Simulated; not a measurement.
# Y3C, r2SCAN: a self-consistent calculation at fixed positions

Program: an electronic-structure code (development build), plane waves with its own PAW datasets. The system is an isolated atom, molecule or cluster in a periodic box.

## Input

Lengths are in Å, energies in eV and positions fractional. Keys for the starting density, mixing and convergence are left out.

```yaml
crystal:
  lattice:
    - [11.3431, 0.0, 0.0]
    - [0.0, 12.072597, 0.0]
    - [0.0, 0.0, 10.886093]
  atoms:
    - { symbol: "Y", position: [0.61420326, 0.540465126, 0.570702953] }
    - { symbol: C, position: [0.41001473, 0.518870304, 0.598007199] }
    - { symbol: "Y", position: [0.405358722, 0.637515341, 0.401992801] }
    - { symbol: "Y", position: [0.38579674, 0.362484659, 0.46556665] }
kpoints:
  mp_grid: { grid: [1, 1, 1], shift: [0.0, 0.0, 0.0] }
magnetization:
  spin_polarized: true
scf:
  occupations: { method: fermi_dirac }
hamiltonian:
  pseudopotentials: { kind: paw }
  xc: r2scan
basis:
  ecutwfc: 500
```

## Result

- Free energy: -11821.8647 eV per cell, -2955.4662 eV per atom (its zero depends on the PAW datasets)
- Energy extrapolated to zero smearing: -11821.8501 eV per cell
- Valence electrons: 37
- k-points at the start of the run: 1
- Spin: collinear
- Total spin moment of the cell: about 1.0 μB

Electrons near each atom are the smooth valence density's integral over a sphere (radii in Å: Y 1.40, C 1.06). The spheres may overlap, only waves up to 11 Å⁻¹ are summed, and the values aren't ionic charges. The spin moments are the program's own, from other spheres that don't overlap.

| Atom | Electrons | Spin moment, μB |
|---|---|---|
| Y 1 | 8.84 | 0.06 |
| C 2 | 3.42 | 0.09 |
| Y 3 | 8.77 | 0.07 |
| Y 4 | 8.79 | 0.03 |

Long-wave Fourier components of the smooth valence density, as its integral over the cell times exp(-iG·r), in electrons:

| h k l | d, Å | Re | Im |
|---|---|---|---|
| 0 1 0 | 12.073 | -27.5 | 3.02 |
| 1 0 0 | 11.343 | -27.4 | -7.88 |
| 0 0 1 | 10.886 | -30.6 | -1.30 |
| 1 1 0 | 8.267 | 18.5 | 1.09 |
| 1 -1 0 | 8.267 | 22.4 | 6.63 |
| 0 1 1 | 8.085 | 24.0 | -2.69 |
| 0 1 -1 | 8.085 | 21.5 | -0.25 |
| 1 0 1 | 7.854 | 17.2 | 7.39 |
| 1 0 -1 | 7.854 | 28.2 | 5.39 |
| 1 1 1 | 6.584 | -12.0 | -2.16 |
| 1 1 -1 | 6.584 | -17.2 | -0.82 |
| 1 -1 1 | 6.584 | -14.3 | -2.10 |
| 1 -1 -1 | 6.584 | -24.2 | -7.01 |
| 0 2 0 | 6.036 | 9.00 | -4.94 |

This state isn't known to be the ground state.
